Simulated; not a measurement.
# SiIr5Lu6, a composed functional: a self-consistent calculation at fixed positions

Program: an electronic-structure code (development build), plane waves with its own PAW datasets. The system is an isolated atom, molecule or cluster in a periodic box.

## Input

Lengths are in Å, energies in eV and positions fractional. Keys for the starting density, mixing and convergence are left out.

```yaml
crystal:
  lattice:
    - [18.940031, 0.0, 0.0]
    - [0.0, 18.940031, 0.0]
    - [0.0, 0.0, 18.940031]
  atoms:
    - { symbol: Si, position: [0.5, 0.5, 0.5] }
    - { symbol: Ir, position: [0.371882179, 0.5, 0.520727296], spin: 1 }
    - { symbol: Lu, position: [0.424510092, 0.5, 0.668451031] }
    - { symbol: Ir, position: [0.483363832, 0.390760392, 0.569726232], spin: 1 }
    - { symbol: Lu, position: [0.430735919, 0.390760392, 0.422002497] }
    - { symbol: Ir, position: [0.483363832, 0.609239608, 0.569726232], spin: 1 }
    - { symbol: Lu, position: [0.606408236, 0.390760392, 0.471983768] }
    - { symbol: Lu, position: [0.430735919, 0.609239608, 0.422002497] }
    - { symbol: Ir, position: [0.547554496, 0.5, 0.373258969], spin: 1 }
    - { symbol: Lu, position: [0.600182409, 0.5, 0.618469759] }
    - { symbol: Lu, position: [0.606408236, 0.609239608, 0.471983768] }
    - { symbol: Ir, position: [0.547554496, 0.5, 0.766193494], spin: 1 }
kpoints:
  mp_grid: { grid: [1, 1, 1], shift: [0.0, 0.0, 0.0] }
magnetization:
  spin_polarized: true
scf:
  occupations: { method: fermi_dirac }
hamiltonian:
  pseudopotentials: { kind: paw }
  xc: { exchange: { pbe: 0.45, rpbe: 0.55 }, correlation: pbe }
total_charge: -1
basis:
  ecutwfc: 420
```

## Result

- Free energy: -148774.7971 eV per cell, -12397.8998 eV per atom (its zero depends on the PAW datasets)
- Energy extrapolated to zero smearing: -148774.5571 eV per cell
- Valence electrons: 240
- k-points at the start of the run: 1
- Spin: collinear

Electrons near each atom are the smooth valence density's integral over a sphere (radii in Å: Si 1.40, Ir 1.40, Lu 1.40). The spheres may overlap, only waves up to 11 Å⁻¹ are summed, and the values aren't ionic charges. The spin moments are the program's own, from other spheres that don't overlap.

| Atom | Electrons | Spin moment, μB |
|---|---|---|
| Si 1 | 3.73 | 0.00 |
| Ir 2 | 15.76 | 0.09 |
| Lu 3 | 22.73 | -0.03 |
| Ir 4 | 15.77 | 0.04 |
| Lu 5 | 22.71 | 0.00 |
| Ir 6 | 15.77 | 0.04 |
| Lu 7 | 22.71 | 0.00 |
| Lu 8 | 22.71 | 0.00 |
| Ir 9 | 15.73 | 0.03 |
| Lu 10 | 22.71 | -0.03 |
| Lu 11 | 22.71 | 0.00 |
| Ir 12 | 15.59 | 0.86 |

Long-wave Fourier components of the smooth valence density, as its integral over the cell times exp(-iG·r), in electrons:

| h k l | d, Å | Re | Im |
|---|---|---|---|
| 0 0 1 | 18.940 | -184 | 27.7 |
| 0 1 0 | 18.940 | -206 | 0.00 |
| 1 0 0 | 18.940 | -207 | 7.36 |
| 0 1 1 | 13.393 | 154 | -31.1 |
| 0 1 -1 | 13.393 | 154 | 31.1 |
| 1 0 1 | 13.393 | 154 | -29.3 |
| 1 0 -1 | 13.393 | 159 | 20.4 |
| 1 1 0 | 13.393 | 178 | -5.89 |
| 1 -1 0 | 13.393 | 178 | -5.89 |
| 1 1 1 | 10.935 | -128 | 30.0 |
| 1 1 -1 | 10.935 | -132 | -24.8 |
| 1 -1 1 | 10.935 | -128 | 30.0 |
| 1 -1 -1 | 10.935 | -132 | -24.8 |
| 0 0 2 | 9.470 | 84.4 | 2.16 |

This state isn't known to be the ground state.
